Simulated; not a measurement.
# ErP2, RPBE with spin-orbit coupling: a self-consistent calculation at fixed positions

Program: an electronic-structure code (development build), plane waves with its own PAW datasets. The cell is a known structure type with other elements put in, at an estimated volume. It was generated, and needn't be a real material.

## Input

Lengths are in Å, energies in eV and positions fractional. Keys for the starting density, mixing and convergence are left out.

```yaml
crystal:
  lattice:
    - [3.521759, 0.0, 0.0]
    - [-1.760879, 3.049935, 0.0]
    - [0.0, 0.0, 5.786406]
  atoms:
    - { symbol: Er, position: [0.0, 0.0, 0.0], spin: 3, spin_axis: [0.0, 0.0, 1.0] }
    - { symbol: P, position: [0.33333, 0.66667, 0.25] }
    - { symbol: P, position: [0.66667, 0.33333, 0.75] }
kpoints:
  mp_grid: { grid: [6, 6, 3], shift: [0.0, 0.0, 0.0] }
magnetization:
  noncollinear: true
  spin_orbit: true
scf:
  occupations: { method: gaussian, width: 0.0917 }
hamiltonian:
  pseudopotentials: { kind: paw_fr }
  xc: rpbe
basis:
  ecutwfc: 420
```

## Result

- Free energy: -13629.2993 eV per cell, -4543.0998 eV per atom (its zero depends on the PAW datasets)
- Energy extrapolated to zero smearing: -13629.2901 eV per cell
- Valence electrons: 32
- k-points at the start of the run: 17
- Spin: spinor wavefunctions
- Total spin moment of the cell: about (0.0, 0.0, 2.5) μB

Electrons near each atom are the smooth valence density's integral over a sphere (radii in Å: Er 1.40, P 1.39). The spheres may overlap, only waves up to 11 Å⁻¹ are summed, and the values aren't ionic charges. The spin moments are the program's own, under a smooth weight round each atom that overlaps its neighbours', so an atom can show some of a neighbour's spin and they needn't add up to the total.

| Atom | Electrons | Spin moment (x, y, z), μB |
|---|---|---|
| Er 1 | 20.57 | 0.00, 0.00, 2.46 |
| P 2 | 4.49 | 0.00, 0.00, -0.01 |
| P 3 | 4.49 | 0.00, 0.00, -0.01 |

Long-wave Fourier components of the smooth valence density, as its integral over the cell times exp(-iG·r), in electrons:

| h k l | d, Å | Re | Im |
|---|---|---|---|
| 0 0 1 | 5.786 | 19.3 | 0.00 |
| 0 1 0 | 3.050 | 12.8 | 0.00 |
| 1 0 0 | 3.050 | 12.8 | 0.00 |
| 1 -1 0 | 3.050 | 12.8 | 0.00 |
| 0 0 2 | 2.893 | 10.9 | 0.00 |
| 0 1 1 | 2.698 | 15.6 | 0.00 |
| 0 1 -1 | 2.698 | 11.0 | 0.00 |
| 1 0 1 | 2.698 | 11.0 | 0.00 |
| 1 0 -1 | 2.698 | 15.6 | 0.00 |
| 1 -1 1 | 2.698 | 15.6 | 0.00 |
| 1 -1 -1 | 2.698 | 11.0 | 0.00 |
| 0 1 2 | 2.099 | 11.3 | 0.00 |
| 0 1 -2 | 2.099 | 10.9 | 0.00 |
| 1 0 2 | 2.099 | 10.9 | 0.00 |

This state isn't known to be the ground state. An open f shell has many self-consistent states, and a run often ends in a higher one.
